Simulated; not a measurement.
# TiO3Eu, PBE: a self-consistent calculation at fixed positions

Program: an electronic-structure code (development build), plane waves with its own PAW datasets. The cell matches entry 2310755 of the Crystallography Open Database, at 1.022 times its volume per atom.

## Input

Lengths are in Å, energies in eV and positions fractional. Keys for the starting density, mixing and convergence are left out.

```yaml
crystal:
  lattice:
    - [3.933635, 0.0, 0.0]
    - [0.0, 3.933635, 0.0]
    - [0.0, 0.0, 3.933635]
  atoms:
    - { symbol: Ti, position: [0.5, 0.5, 0.5] }
    - { symbol: O, position: [0.5, 0.5, 0.0] }
    - { symbol: O, position: [0.0, 0.5, 0.5] }
    - { symbol: O, position: [0.5, 0.0, 0.5] }
    - { symbol: Eu, position: [0.0, 0.0, 0.0] }
kpoints:
  mp_grid: { grid: [5, 5, 5], shift: [0.5, 0.5, 0.5] }
magnetization:
  spin_polarized: false
scf:
  occupations: { method: fermi_dirac }
  lower_state_search: "off"
hamiltonian:
  pseudopotentials: { kind: paw }
  xc: pbe
basis:
  ecutwfc: 420
```

## Result

- Free energy: -12970.0780 eV per cell, -2594.0156 eV per atom (its zero depends on the PAW datasets)
- Energy extrapolated to zero smearing: -12969.6984 eV per cell
- Valence electrons: 47
- k-points at the start of the run: 10
- Spin: not polarised

Electrons near each atom are the smooth valence density's integral over a sphere (radii in Å: Ti 1.40, O 0.95, Eu 1.40). The spheres may overlap, only waves up to 11 Å⁻¹ are summed, and the values aren't ionic charges.

| Atom | Electrons |
|---|---|
| Ti 1 | 12.03 |
| O 2 | 5.72 |
| O 3 | 5.72 |
| O 4 | 5.72 |
| Eu 5 | 14.65 |

Long-wave Fourier components of the smooth valence density, as its integral over the cell times exp(-iG·r), in electrons:

| h k l | d, Å | Re | Im |
|---|---|---|---|
| 0 0 1 | 3.934 | -1.99 | 0.00 |
| 0 1 0 | 3.934 | -1.99 | 0.00 |
| 1 0 0 | 3.934 | -1.99 | 0.00 |
| 0 1 1 | 2.781 | 11.5 | 0.00 |
| 0 1 -1 | 2.781 | 11.5 | 0.00 |
| 1 0 1 | 2.781 | 11.5 | 0.00 |
| 1 0 -1 | 2.781 | 11.5 | 0.00 |
| 1 1 0 | 2.781 | 11.5 | 0.00 |
| 1 -1 0 | 2.781 | 11.5 | 0.00 |
| 1 1 1 | 2.271 | 12.3 | 0.00 |
| 1 1 -1 | 2.271 | 12.3 | 0.00 |
| 1 -1 1 | 2.271 | 12.3 | 0.00 |
| 1 -1 -1 | 2.271 | 12.3 | 0.00 |
| 0 0 2 | 1.967 | 19.3 | 0.00 |

This state isn't known to be the ground state.
